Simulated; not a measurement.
# Ag4O8Cu4, PBE +U: a self-consistent calculation at fixed positions

Program: an electronic-structure code (development build), plane waves with its own PAW datasets. The cell is a known structure type with other elements put in, at an estimated volume. It was generated, and needn't be a real material.

## Input

Lengths are in Å, energies in eV and positions fractional. Keys for the starting density, mixing and convergence are left out.

```yaml
crystal:
  lattice:
    - [2.84364597, 0.0, 0.0]
    - [-2.84364597, 4.92533934, 0.0]
    - [0.0, 0.0, 11.99810333]
  atoms:
    - { symbol: Ag, position: [0.3333, 0.33335, 0.25] }
    - { symbol: Ag, position: [0.3333, 0.83335, 0.25] }
    - { symbol: Ag, position: [0.6666, 0.16665, 0.75] }
    - { symbol: Ag, position: [0.6666, 0.66665, 0.75] }
    - { symbol: O, position: [0.3333, 0.33335, 0.0781] }
    - { symbol: O, position: [0.3333, 0.83335, 0.0781] }
    - { symbol: O, position: [0.6666, 0.16665, 0.5781] }
    - { symbol: O, position: [0.6666, 0.66665, 0.5781] }
    - { symbol: O, position: [0.3333, 0.33335, 0.4219] }
    - { symbol: O, position: [0.3333, 0.83335, 0.4219] }
    - { symbol: O, position: [0.6667, 0.1667, 0.9219] }
    - { symbol: O, position: [0.6667, 0.6667, 0.9219] }
    - { symbol: Cu, position: [0.0, 0.0, 0.0] }
    - { symbol: Cu, position: [0.0, 0.5, 0.0] }
    - { symbol: Cu, position: [0.0, 0.0, 0.5] }
    - { symbol: Cu, position: [0.0, 0.5, 0.5] }
kpoints:
  mp_grid: { grid: [7, 4, 2], shift: [0.5, 0.5, 0.5] }
magnetization:
  spin_polarized: true
scf:
  occupations: { method: gaussian, width: 0.0274 }
hamiltonian:
  pseudopotentials: { kind: paw }
  xc: pbe
  hubbard:
    projectors: all-electron-ortho-atomic
    sites: [{ species: Cu, l: d, u_eff: 5.57 }]
basis:
  ecutwfc: 420
```

## Result

- Free energy: -61378.7951 eV per cell, -3836.1747 eV per atom (its zero depends on the PAW datasets)
- Energy extrapolated to zero smearing: -61378.7951 eV per cell
- Valence electrons: 200
- k-points at the start of the run: 28
- Spin: collinear
- Total spin moment of the cell: about 0.0 μB

Electrons near each atom are the smooth valence density's integral over a sphere (radii in Å: Ag 1.40, O 0.95, Cu 1.40). The spheres may overlap, only waves up to 11 Å⁻¹ are summed, and the values aren't ionic charges. The spin moments are the program's own, from other spheres that don't overlap.

| Atom | Electrons | Spin moment, μB |
|---|---|---|
| Ag 1 | 18.24 | 0.00 |
| Ag 2 | 18.24 | 0.00 |
| Ag 3 | 18.24 | 0.00 |
| Ag 4 | 18.24 | 0.00 |
| O 5 | 5.74 | 0.42 |
| O 6 | 5.74 | 0.42 |
| O 7 | 5.74 | -0.42 |
| O 8 | 5.74 | -0.42 |
| O 9 | 5.74 | -0.42 |
| O 10 | 5.74 | -0.42 |
| O 11 | 5.74 | 0.42 |
| O 12 | 5.74 | 0.42 |
| Cu 13 | 20.17 | 0.90 |
| Cu 14 | 20.17 | 0.90 |
| Cu 15 | 20.17 | -0.90 |
| Cu 16 | 20.17 | -0.90 |

Long-wave Fourier components of the smooth valence density, as the integral over the cell of the density times exp(-iG·r), in electrons:

| h k l | d, Å | Re | Im |
|---|---|---|---|
| 0 0 2 | 5.999 | 27.1 | 0.00 |
| 0 0 4 | 2.999 | 94.5 | 0.00 |
| 0 2 0 | 2.463 | 15.7 | 0.00 |
| 1 0 0 | 2.463 | 15.7 | -0.01 |
| 1 -2 0 | 2.463 | 15.7 | -0.01 |
| 0 2 1 | 2.412 | 48.3 | 0.00 |
| 0 2 -1 | 2.412 | -48.3 | 0.00 |
| 1 0 1 | 2.412 | -48.3 | -0.01 |
| 1 0 -1 | 2.412 | 48.3 | 0.02 |
| 1 -2 1 | 2.412 | 48.3 | 0.02 |
| 1 -2 -1 | 2.412 | -48.3 | -0.02 |
| 0 2 2 | 2.278 | 61.5 | 0.00 |
| 0 2 -2 | 2.278 | 61.5 | 0.00 |
| 1 0 2 | 2.278 | 61.5 | 0.01 |

This state isn't known to be the ground state.
